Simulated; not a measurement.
# Ti2Na2S4, r2SCAN: a self-consistent calculation at fixed positions

Program: an electronic-structure code (development build), plane waves with its own PAW datasets. The cell matches entry 1538532 of the Crystallography Open Database, at 0.965 times its volume per atom.

## Input

Lengths are in Å, energies in eV and positions fractional. Keys for the starting density, mixing and convergence are left out.

```yaml
crystal:
  lattice:
    - [3.42840939, 1.9793851, 13.55946292]
    - [-1.7142047, 0.98969255, 6.77973146]
    - [0.0, -1.97939498, 6.77973146]
  atoms:
    - { symbol: Ti, position: [0.0, 0.0, 0.0] }
    - { symbol: Ti, position: [0.5, 0.0, 0.0] }
    - { symbol: Na, position: [0.25, 0.5, 0.5] }
    - { symbol: Na, position: [0.75, 0.5, 0.5] }
    - { symbol: S, position: [0.137, 0.274, 0.274] }
    - { symbol: S, position: [0.637, 0.274, 0.274] }
    - { symbol: S, position: [0.363, 0.726, 0.726] }
    - { symbol: S, position: [0.863, 0.726, 0.726] }
kpoints:
  mp_grid: { grid: [3, 6, 6], shift: [0.5, 0.0, 0.0] }
magnetization:
  spin_polarized: true
scf:
  occupations: { method: methfessel_paxton, width: 0.0317 }
hamiltonian:
  pseudopotentials: { kind: paw }
  xc: r2scan
basis:
  ecutwfc: 500
```

## Result

- Free energy: -11619.9405 eV per cell, -1452.4926 eV per atom (its zero depends on the PAW datasets)
- Energy extrapolated to zero smearing: -11619.9406 eV per cell
- Valence electrons: 66
- k-points at the start of the run: 34
- Spin: collinear
- Total spin moment of the cell: about 2.0 μB

Electrons near each atom are the smooth valence density's integral over a sphere (radii in Å: Ti 1.40, Na 1.40, S 1.32). The spheres may overlap, only waves up to 11 Å⁻¹ are summed, and the values aren't ionic charges. The spin moments are the program's own, from other spheres that don't overlap.

| Atom | Electrons | Spin moment, μB |
|---|---|---|
| Ti 1 | 11.56 | 0.65 |
| Ti 2 | 11.56 | 0.65 |
| Na 3 | 8.26 | 0.01 |
| Na 4 | 8.26 | 0.01 |
| S 5 | 5.67 | 0.00 |
| S 6 | 5.67 | 0.00 |
| S 7 | 5.67 | 0.00 |
| S 8 | 5.67 | 0.00 |

Long-wave Fourier components of the smooth valence density, as its integral over the cell times exp(-iG·r), in electrons:

| h k l | d, Å | Re | Im |
|---|---|---|---|
| 2 1 1 | 6.780 | 13.9 | 0.00 |
| 4 2 2 | 3.390 | 21.6 | 0.00 |
| 2 0 0 | 2.938 | -0.36 | 0.00 |
| 0 0 1 | 2.938 | -0.36 | 0.00 |
| 0 1 0 | 2.938 | -0.36 | 0.00 |
| 0 1 1 | 2.850 | 17.7 | 0.00 |
| 2 1 0 | 2.850 | 17.7 | 0.00 |
| 2 0 1 | 2.850 | 17.7 | 0.00 |
| 4 1 1 | 2.564 | 31.6 | 0.00 |
| 2 1 2 | 2.564 | 31.6 | 0.00 |
| 2 2 1 | 2.564 | 31.6 | 0.00 |
| 2 2 2 | 2.398 | -4.55 | 0.00 |
| 4 2 1 | 2.398 | -4.56 | 0.00 |
| 4 1 2 | 2.398 | -4.56 | 0.00 |

This state isn't known to be the ground state.
